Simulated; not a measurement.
# S8GeMo6, PBE: a self-consistent calculation at fixed positions

Program: an electronic-structure code (development build), plane waves with its own PAW datasets. The cell is a crystal's, with a point defect. It was generated, and needn't be a real material.

## Input

Lengths are in Å, energies in eV and positions fractional. Keys for the starting density, mixing and convergence are left out.

```yaml
crystal:
  lattice:
    - [6.41592, 0.049054, -0.083607]
    - [0.082652, 6.57555, -0.038219]
    - [-0.04975, -0.003272, 6.47378]
  atoms:
    - { symbol: S, position: [0.39305, 0.133838, 0.741769] }
    - { symbol: S, position: [0.73453, 0.387284, 0.13734] }
    - { symbol: S, position: [0.112824, 0.752818, 0.380863] }
    - { symbol: S, position: [0.637801, 0.878801, 0.239356] }
    - { symbol: S, position: [0.267033, 0.627088, 0.88191] }
    - { symbol: S, position: [0.865019, 0.267068, 0.621651] }
    - { symbol: S, position: [0.23571, 0.234649, 0.233996] }
    - { symbol: S, position: [0.756912, 0.750258, 0.759732] }
    - { symbol: Ge, position: [0.014607, 0.998505, 0.000754] }
    - { symbol: Mo, position: [0.223301, 0.410362, 0.554545] }
    - { symbol: Mo, position: [0.564239, 0.21815, 0.41643] }
    - { symbol: Mo, position: [0.414058, 0.561499, 0.220389] }
    - { symbol: Mo, position: [0.777644, 0.576963, 0.429652] }
    - { symbol: Mo, position: [0.444245, 0.783245, 0.582159] }
    - { symbol: Mo, position: [0.581906, 0.427856, 0.778687] }
kpoints:
  mp_grid: { grid: [3, 3, 3], shift: [0.0, 0.0, 0.0] }
magnetization:
  spin_polarized: false
scf:
  occupations: { method: fermi_dirac }
  lower_state_search: "off"
hamiltonian:
  pseudopotentials: { kind: paw }
  xc: pbe
basis:
  ecutwfc: 420
```

## Result

- Free energy: -41256.1157 eV per cell, -2750.4077 eV per atom (its zero depends on the PAW datasets)
- Energy extrapolated to zero smearing: -41255.9725 eV per cell
- Valence electrons: 146
- k-points at the start of the run: 14
- Spin: not polarised

Electrons near each atom are the smooth valence density's integral over a sphere (radii in Å: S 1.32, Ge 1.40, Mo 1.40). The spheres may overlap, only waves up to 11 Å⁻¹ are summed, and the values aren't ionic charges.

| Atom | Electrons |
|---|---|
| S 1 | 5.61 |
| S 2 | 5.68 |
| S 3 | 5.45 |
| S 4 | 5.40 |
| S 5 | 5.51 |
| S 6 | 5.65 |
| S 7 | 5.56 |
| S 8 | 5.57 |
| Ge 9 | 12.33 |
| Mo 10 | 12.91 |
| Mo 11 | 13.06 |
| Mo 12 | 12.96 |
| Mo 13 | 13.10 |
| Mo 14 | 12.88 |
| Mo 15 | 13.09 |

Long-wave Fourier components of the smooth valence density, as its integral over the cell times exp(-iG·r), in electrons:

| h k l | d, Å | Re | Im |
|---|---|---|---|
| 0 1 0 | 6.575 | -26.1 | -1.37 |
| 0 0 1 | 6.473 | -25.9 | -1.60 |
| 1 0 0 | 6.414 | -27.2 | 0.41 |
| 1 1 0 | 4.638 | 18.0 | -0.28 |
| 0 1 -1 | 4.626 | 16.0 | 0.76 |
| 1 0 -1 | 4.604 | 16.4 | -0.22 |
| 0 1 1 | 4.599 | 18.8 | 2.17 |
| 1 -1 0 | 4.546 | 16.8 | -2.71 |
| 1 0 1 | 4.510 | 17.7 | -2.99 |
| 1 1 -1 | 3.805 | 16.9 | -0.62 |
| 1 -1 -1 | 3.738 | 16.2 | 0.68 |
| 1 1 1 | 3.736 | 26.3 | -0.51 |
| 1 -1 1 | 3.702 | 16.7 | -1.27 |
| 0 2 0 | 3.287 | 2.47 | 1.94 |

This state isn't known to be the ground state.
